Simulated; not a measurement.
# As2, a composed functional: a self-consistent calculation at fixed positions

Program: an electronic-structure code (development build), plane waves with its own PAW datasets. The system is an isolated atom, molecule or cluster in a periodic box.

## Input

Lengths are in Å, energies in eV and positions fractional. Keys for the starting density, mixing and convergence are left out.

```yaml
crystal:
  lattice:
    - [10.662262, 0.0, 0.0]
    - [0.0, 9.100195, 0.0]
    - [0.0, 0.0, 10.723718]
  atoms:
    - { symbol: As, position: [0.583769816, 0.461065872, 0.383571982], spin: 1.0 }
    - { symbol: As, position: [0.416230184, 0.538934128, 0.616428018], spin: -1.0 }
kpoints:
  mp_grid: { grid: [1, 1, 1], shift: [0, 0, 0] }
magnetization:
  spin_polarized: true
scf:
  occupations: { method: fermi_dirac }
hamiltonian:
  pseudopotentials: { kind: paw }
  xc:
    exchange: pbe
    correlation: pbe
    exx: { coeff: 0.346, omega: 0.145 }
basis:
  ecutwfc: 420
```

## Result

- Free energy: -9710.7804 eV per cell, -4855.3902 eV per atom (its zero depends on the PAW datasets)
- Energy extrapolated to zero smearing: -9710.7804 eV per cell
- Valence electrons: 30
- k-points at the start of the run: 1
- Spin: collinear
- Total spin moment of the cell: about 0.0 μB

Electrons near each atom are the smooth valence density's integral over a sphere (radii in Å: As 1.40). The spheres may overlap, only waves up to 11 Å⁻¹ are summed, and the values aren't ionic charges. The spin moments are the program's own, from other spheres that don't overlap.

| Atom | Electrons | Spin moment, μB |
|---|---|---|
| As 1 | 13.46 | 1.68 |
| As 2 | 13.46 | -1.68 |

Long-wave Fourier components of the smooth valence density, as its integral over the cell times exp(-iG·r), in electrons:

| h k l | d, Å | Re | Im |
|---|---|---|---|
| 0 0 1 | 10.724 | -21.5 | 0.00 |
| 1 0 0 | 10.662 | -24.9 | 0.00 |
| 0 1 0 | 9.100 | -27.5 | 0.00 |
| 1 0 1 | 7.561 | 27.1 | 0.00 |
| 1 0 -1 | 7.561 | 8.59 | 0.00 |
| 0 1 1 | 6.939 | 15.3 | 0.00 |
| 0 1 -1 | 6.939 | 24.2 | 0.00 |
| 1 1 0 | 6.922 | 26.2 | 0.00 |
| 1 -1 0 | 6.922 | 19.6 | 0.00 |
| 1 1 1 | 5.816 | -23.7 | 0.00 |
| 1 1 -1 | 5.816 | -14.0 | 0.00 |
| 1 -1 1 | 5.816 | -26.3 | 0.00 |
| 1 -1 -1 | 5.816 | -1.86 | 0.00 |
| 0 0 2 | 5.362 | 2.83 | 0.00 |

This state isn't known to be the ground state.
